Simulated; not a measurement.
# Ni3La6In24, PBE: a self-consistent calculation at fixed positions

Program: an electronic-structure code (development build), plane waves with its own PAW datasets. The cell is a slab in vacuum. It was generated, and needn't be a real material.

## Input

Lengths are in Å, energies in eV and positions fractional. Keys for the starting density, mixing and convergence are left out.

```yaml
crystal:
  lattice:
    - [4.653275, 0.0, 0.0]
    - [0.040504, 13.057332, 0.0]
    - [0.0, 0.0, 29.54519308]
  atoms:
    - { symbol: Ni, position: [0.994067, 0.536047, 0.31618635] }
    - { symbol: Ni, position: [0.005711, 0.662206, 0.46173939] }
    - { symbol: Ni, position: [0.015175, 0.791653, 0.6106992] }
    - { symbol: La, position: [0.003921, 0.269727, 0.36341511] }
    - { symbol: La, position: [0.012944, 0.394029, 0.50764007] }
    - { symbol: La, position: [0.008926, 0.523806, 0.65533741] }
    - { symbol: La, position: [0.992212, 0.922327, 0.41727739] }
    - { symbol: La, position: [0.993779, 0.054483, 0.56684594] }
    - { symbol: La, position: [0.014478, 0.181353, 0.71230515] }
    - { symbol: In, position: [0.511314, 0.095502, 0.39237727] }
    - { symbol: In, position: [0.509878, 0.222931, 0.53852608] }
    - { symbol: In, position: [0.508385, 0.355754, 0.68325679] }
    - { symbol: In, position: [0.001254, 0.031985, 0.31711547] }
    - { symbol: In, position: [0.015969, 0.163012, 0.46679615] }
    - { symbol: In, position: [0.013942, 0.286835, 0.61006148] }
    - { symbol: In, position: [0.003127, 0.490258, 0.40892599] }
    - { symbol: In, position: [0.991668, 0.622061, 0.55420212] }
    - { symbol: In, position: [0.010291, 0.746257, 0.70073081] }
    - { symbol: In, position: [0.50763, 0.424787, 0.33567194] }
    - { symbol: In, position: [0.492577, 0.557602, 0.48151333] }
    - { symbol: In, position: [0.514012, 0.682304, 0.62855616] }
    - { symbol: In, position: [0.015615, 0.695715, 0.3729138] }
    - { symbol: In, position: [0.016401, 0.823403, 0.52018091] }
    - { symbol: In, position: [0.032, 0.954009, 0.66921929] }
    - { symbol: In, position: [0.511307, 0.641608, 0.29906094] }
    - { symbol: In, position: [0.515653, 0.763377, 0.44596418] }
    - { symbol: In, position: [0.500758, 0.889954, 0.59206797] }
    - { symbol: In, position: [0.500897, 0.203824, 0.28769485] }
    - { symbol: In, position: [0.51046, 0.333735, 0.43571715] }
    - { symbol: In, position: [0.513104, 0.456674, 0.58442599] }
    - { symbol: In, position: [0.512971, 0.861359, 0.34546738] }
    - { symbol: In, position: [0.513873, 0.984761, 0.49404806] }
    - { symbol: In, position: [0.517563, 0.118427, 0.63872766] }
kpoints:
  mp_grid: { grid: [4, 2, 1], shift: [0.0, 0.5, 0.0] }
magnetization:
  spin_polarized: false
scf:
  occupations: { method: fermi_dirac }
  lower_state_search: "off"
hamiltonian:
  pseudopotentials: { kind: paw }
  xc: pbe
efield:
  axis: 3
  dipole_correction: true
basis:
  ecutwfc: 420
```

## Result

- Free energy: -189373.8336 eV per cell, -5738.6010 eV per atom (its zero depends on the PAW datasets)
- Energy extrapolated to zero smearing: -189373.5278 eV per cell
- Valence electrons: 432
- k-points at the start of the run: 4
- Spin: not polarised

Electrons near each atom are the smooth valence density's integral over a sphere (radii in Å: Ni 1.38, La 1.40, In 1.40). The spheres may overlap, only waves up to 11 Å⁻¹ are summed, and the values aren't ionic charges.

| Atom | Electrons |
|---|---|
| Ni 1 | 17.36 |
| Ni 2 | 17.60 |
| Ni 3 | 17.58 |
| La 4 | 8.31 |
| La 5 | 8.33 |
| La 6 | 8.28 |
| La 7 | 8.32 |
| La 8 | 8.33 |
| La 9 | 8.20 |
| In 10 | 11.47 |
| In 11 | 11.48 |
| In 12 | 11.46 |
| In 13 | 11.35 |
| In 14 | 11.47 |
| In 15 | 11.48 |
| In 16 | 11.53 |
| In 17 | 11.51 |
| In 18 | 11.42 |
| In 19 | 11.49 |
| In 20 | 11.52 |
| In 21 | 11.51 |
| In 22 | 11.51 |
| In 23 | 11.54 |
| In 24 | 11.47 |
| In 25 | 11.37 |
| In 26 | 11.54 |
| In 27 | 11.53 |
| In 28 | 11.34 |
| In 29 | 11.53 |
| In 30 | 11.50 |
| In 31 | 11.43 |
| In 32 | 11.50 |
| In 33 | 11.51 |

Long-wave Fourier components of the smooth valence density, as its integral over the cell times exp(-iG·r), in electrons:

| h k l | d, Å | Re | Im |
|---|---|---|---|
| 0 0 1 | 29.545 | -305 | -9.57 |
| 0 0 2 | 14.773 | 55.9 | 3.19 |
| 0 1 0 | 13.057 | -16.5 | 22.0 |
| 0 1 1 | 11.943 | 6.90 | -2.92 |
| 0 1 -1 | 11.943 | 13.9 | -41.6 |
| 0 0 3 | 9.848 | 83.8 | 11.2 |
| 0 1 2 | 9.783 | 5.43 | -1.76 |
| 0 1 -2 | 9.783 | -3.48 | 36.0 |
| 0 1 3 | 7.863 | -7.45 | 0.66 |
| 0 1 -3 | 7.863 | -1.72 | -5.54 |
| 0 0 4 | 7.386 | -49.2 | -9.96 |
| 0 2 0 | 6.529 | -18.2 | -19.2 |
| 0 1 4 | 6.429 | -4.60 | -3.73 |
| 0 1 -4 | 6.429 | -2.89 | -16.6 |

This state isn't known to be the ground state.
